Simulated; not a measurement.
# CuLiRb2Br6, PBEsol +U: a self-consistent calculation at fixed positions

Program: an electronic-structure code (development build), plane waves with its own PAW datasets. The cell is a known structure type with other elements put in, at an estimated volume. It was generated, and needn't be a real material.

## Input

Lengths are in Å, energies in eV and positions fractional. Keys for the starting density, mixing and convergence are left out.

```yaml
crystal:
  lattice:
    - [0.0, 5.02620987, 5.02620987]
    - [5.02620987, 0.0, 5.02620987]
    - [5.02620987, 5.02620987, 0.0]
  atoms:
    - { symbol: Cu, position: [0.0, 0.0, 0.0], spin: 2.0 }
    - { symbol: Li, position: [0.5, 0.5, 0.5] }
    - { symbol: Rb, position: [0.25, 0.25, 0.25] }
    - { symbol: Rb, position: [0.75, 0.75, 0.75] }
    - { symbol: Br, position: [0.760633764, 0.239366236, 0.239366236] }
    - { symbol: Br, position: [0.239366236, 0.760633764, 0.760633764] }
    - { symbol: Br, position: [0.239366236, 0.760633764, 0.239366236] }
    - { symbol: Br, position: [0.760633764, 0.239366236, 0.760633764] }
    - { symbol: Br, position: [0.239366236, 0.239366236, 0.760633764] }
    - { symbol: Br, position: [0.760633764, 0.760633764, 0.239366236] }
kpoints:
  mp_grid: { grid: [3, 3, 3], shift: [0.0, 0.0, 0.0] }
magnetization:
  spin_polarized: true
scf:
  occupations: { method: fermi_dirac, width: 0.0204 }
hamiltonian:
  pseudopotentials: { kind: paw }
  xc: pbesol
  hubbard:
    projectors: all-electron-ortho-atomic
    sites: [{ species: Cu, l: d, u_eff: 3.18 }]
basis:
  ecutwfc: 420
```

## Result

- Free energy: -29654.2902 eV per cell, -2965.4290 eV per atom (its zero depends on the PAW datasets)
- Energy extrapolated to zero smearing: -29654.2832 eV per cell
- Valence electrons: 82
- k-points at the start of the run: 4
- Spin: collinear
- Total spin moment of the cell: about 0.7 μB

Electrons near each atom are the smooth valence density's integral over a sphere (radii in Å: Cu 1.40, Li 1.40, Rb 1.40, Br 1.40). The spheres may overlap, only waves up to 11 Å⁻¹ are summed, and the values aren't ionic charges. The spin moments are the program's own, from other spheres that don't overlap.

| Atom | Electrons | Spin moment, μB |
|---|---|---|
| Cu 1 | 18.86 | 0.18 |
| Li 2 | 2.75 | 0.01 |
| Rb 3 | 7.44 | 0.00 |
| Rb 4 | 7.44 | 0.00 |
| Br 5 | 6.09 | 0.06 |
| Br 6 | 6.09 | 0.06 |
| Br 7 | 6.09 | 0.06 |
| Br 8 | 6.09 | 0.06 |
| Br 9 | 6.09 | 0.06 |
| Br 10 | 6.09 | 0.06 |

Eigenvalues of the Hubbard occupation matrices (spin up; spin down):

- Cu 1 3d: 0.94 0.94 1.00 1.00 1.00; 0.86 0.86 1.00 1.00 1.00

Long-wave Fourier components of the smooth valence density, as its integral over the cell times exp(-iG·r), in electrons:

| h k l | d, Å | Re | Im |
|---|---|---|---|
| 0 0 1 | 5.804 | 17.2 | 0.00 |
| 0 1 0 | 5.804 | 17.2 | 0.00 |
| 1 0 0 | 5.804 | 17.2 | 0.00 |
| 1 1 1 | 5.804 | 17.2 | 0.00 |
| 0 1 1 | 5.026 | 16.6 | 0.00 |
| 1 0 1 | 5.026 | 16.6 | 0.00 |
| 1 1 0 | 5.026 | 16.6 | 0.00 |
| 1 2 1 | 3.554 | 20.0 | 0.00 |
| 2 1 1 | 3.554 | 20.0 | 0.00 |
| 0 1 -1 | 3.554 | 20.0 | 0.00 |
| 1 0 -1 | 3.554 | 20.0 | 0.00 |
| 1 1 2 | 3.554 | 20.0 | 0.00 |
| 1 -1 0 | 3.554 | 20.0 | 0.00 |
| 0 1 2 | 3.031 | 12.4 | 0.00 |

This state isn't known to be the ground state.
